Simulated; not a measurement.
# Os2Si2La, PBE0: a self-consistent calculation at fixed positions

Program: an electronic-structure code (development build), plane waves with its own PAW datasets. The cell matches entry 1538243 of the Crystallography Open Database, at 1.049 times its volume per atom.

## Input

Lengths are in Å, energies in eV and positions fractional. Keys for the starting density, mixing and convergence are left out.

```yaml
crystal:
  lattice:
    - [0.0, 4.266528, 0.0]
    - [4.266528, 0.0, 0.0]
    - [2.133264, 2.133264, -5.11074]
  atoms:
    - { symbol: Os, position: [0.75, 0.25, 0.5], spin: 2.0 }
    - { symbol: Os, position: [0.25, 0.75, 0.5], spin: 2.0 }
    - { symbol: Si, position: [0.375, 0.375, 0.25] }
    - { symbol: Si, position: [0.625, 0.625, 0.75] }
    - { symbol: La, position: [0.0, 0.0, 0.0] }
kpoints:
  mp_grid: { grid: [5, 5, 4], shift: [0, 0, 0] }
magnetization:
  spin_polarized: true
scf:
  occupations: { method: gaussian, width: 0.04 }
hamiltonian:
  pseudopotentials: { kind: paw }
  xc: pbe0
basis:
  ecutwfc: 420
```

## Result

- Free energy: -30296.1762 eV per cell, -6059.2352 eV per atom (its zero depends on the PAW datasets)
- Energy extrapolated to zero smearing: -30296.1762 eV per cell
- Valence electrons: 51
- k-points at the start of the run: 33
- Spin: collinear, with every site's spin moment under 0.01 μB

Electrons near each atom are the smooth valence density's integral over a sphere (radii in Å: Os 1.40, Si 1.40, La 1.40). The spheres may overlap, only waves up to 11 Å⁻¹ are summed, and the values aren't ionic charges.

| Atom | Electrons |
|---|---|
| Os 1 | 14.92 |
| Os 2 | 14.92 |
| Si 3 | 3.78 |
| Si 4 | 3.78 |
| La 5 | 8.16 |

Long-wave Fourier components of the smooth valence density, as its integral over the cell times exp(-iG·r), in electrons:

| h k l | d, Å | Re | Im |
|---|---|---|---|
| 0 0 1 | 5.111 | -18.8 | 0.00 |
| 0 1 0 | 3.937 | 3.15 | 0.00 |
| 0 1 1 | 3.937 | 3.14 | 0.00 |
| 1 0 0 | 3.937 | 3.15 | 0.00 |
| 1 0 1 | 3.937 | 3.14 | 0.00 |
| 1 1 1 | 3.017 | -12.1 | 0.00 |
| 1 -1 0 | 3.017 | -12.1 | 0.00 |
| 0 1 2 | 2.662 | 4.15 | 0.00 |
| 0 1 -1 | 2.662 | 4.15 | 0.00 |
| 1 0 2 | 2.662 | 4.15 | 0.00 |
| 1 0 -1 | 2.662 | 4.15 | 0.00 |
| 1 1 0 | 2.598 | 18.3 | 0.00 |
| 1 1 2 | 2.598 | 18.3 | 0.00 |
| 1 -1 1 | 2.598 | 18.3 | 0.00 |

This state isn't known to be the ground state.
